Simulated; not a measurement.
# Mn2As2Ni2, a composed functional: a self-consistent calculation at fixed positions

Program: an electronic-structure code (development build), plane waves with its own PAW datasets. The cell is a known structure type with other elements put in, at an estimated volume. It was generated, and needn't be a real material.

## Input

Lengths are in Å, energies in eV and positions fractional. Keys for the starting density, mixing and convergence are left out.

```yaml
crystal:
  lattice:
    - [3.622379, 0.0, 0.0]
    - [0.0, 3.622379, 0.0]
    - [0.0, 0.0, 6.754812]
  atoms:
    - { symbol: Mn, position: [0.0, 0.0, 0.0] }
    - { symbol: Mn, position: [0.5, 0.5, 0.0] }
    - { symbol: As, position: [0.0, 0.5, 0.1764] }
    - { symbol: As, position: [0.5, 0.0, 0.8236] }
    - { symbol: Ni, position: [0.0, 0.5, 0.6414] }
    - { symbol: Ni, position: [0.5, 0.0, 0.3586] }
kpoints:
  mp_grid: { grid: [5, 5, 3], shift: [0.0, 0.0, 0.0] }
magnetization:
  spin_polarized: false
scf:
  occupations: { method: tetrahedron }
  lower_state_search: "off"
hamiltonian:
  pseudopotentials: { kind: paw }
  xc:
    exchange: { pbe: { weight: 1.0, kappa: 0.857, mu: 0.2461 } }
    correlation: pbesol
basis:
  ecutwfc: 420
```

## Result

- Free energy: -29285.8633 eV per cell, -4880.9772 eV per atom (its zero depends on the PAW datasets)
- Valence electrons: 96
- k-points at the start of the run: 12
- Spin: not polarised

Electrons near each atom are the smooth valence density's integral over a sphere (radii in Å: Mn 1.40, As 1.40, Ni 1.38). The spheres may overlap, only waves up to 11 Å⁻¹ are summed, and the values aren't ionic charges.

| Atom | Electrons |
|---|---|
| Mn 1 | 15.85 |
| Mn 2 | 15.85 |
| As 3 | 14.95 |
| As 4 | 14.95 |
| Ni 5 | 17.11 |
| Ni 6 | 17.11 |

Long-wave Fourier components of the smooth valence density, as the integral over the cell of the density times exp(-iG·r), in electrons:

| h k l | d, Å | Re | Im |
|---|---|---|---|
| 0 0 1 | 6.755 | 18.6 | 0.00 |
| 0 0 2 | 3.377 | 3.67 | 0.00 |
| 0 1 1 | 3.192 | 0.00 | -3.04 |
| 0 1 -1 | 3.192 | 0.00 | 3.04 |
| 1 0 1 | 3.192 | 0.00 | 3.04 |
| 1 0 -1 | 3.192 | 0.00 | -3.04 |
| 1 1 0 | 2.561 | -24.1 | 0.00 |
| 1 -1 0 | 2.561 | -24.1 | 0.00 |
| 0 1 2 | 2.470 | 0.00 | 37.9 |
| 0 1 -2 | 2.470 | 0.00 | -37.9 |
| 1 0 2 | 2.470 | 0.00 | -37.9 |
| 1 0 -2 | 2.470 | 0.00 | 37.9 |
| 1 1 1 | 2.395 | 25.3 | 0.00 |
| 1 1 -1 | 2.395 | 25.3 | 0.00 |

This state isn't known to be the ground state. Spin polarisation was switched off, and a magnetic state may lie much lower.
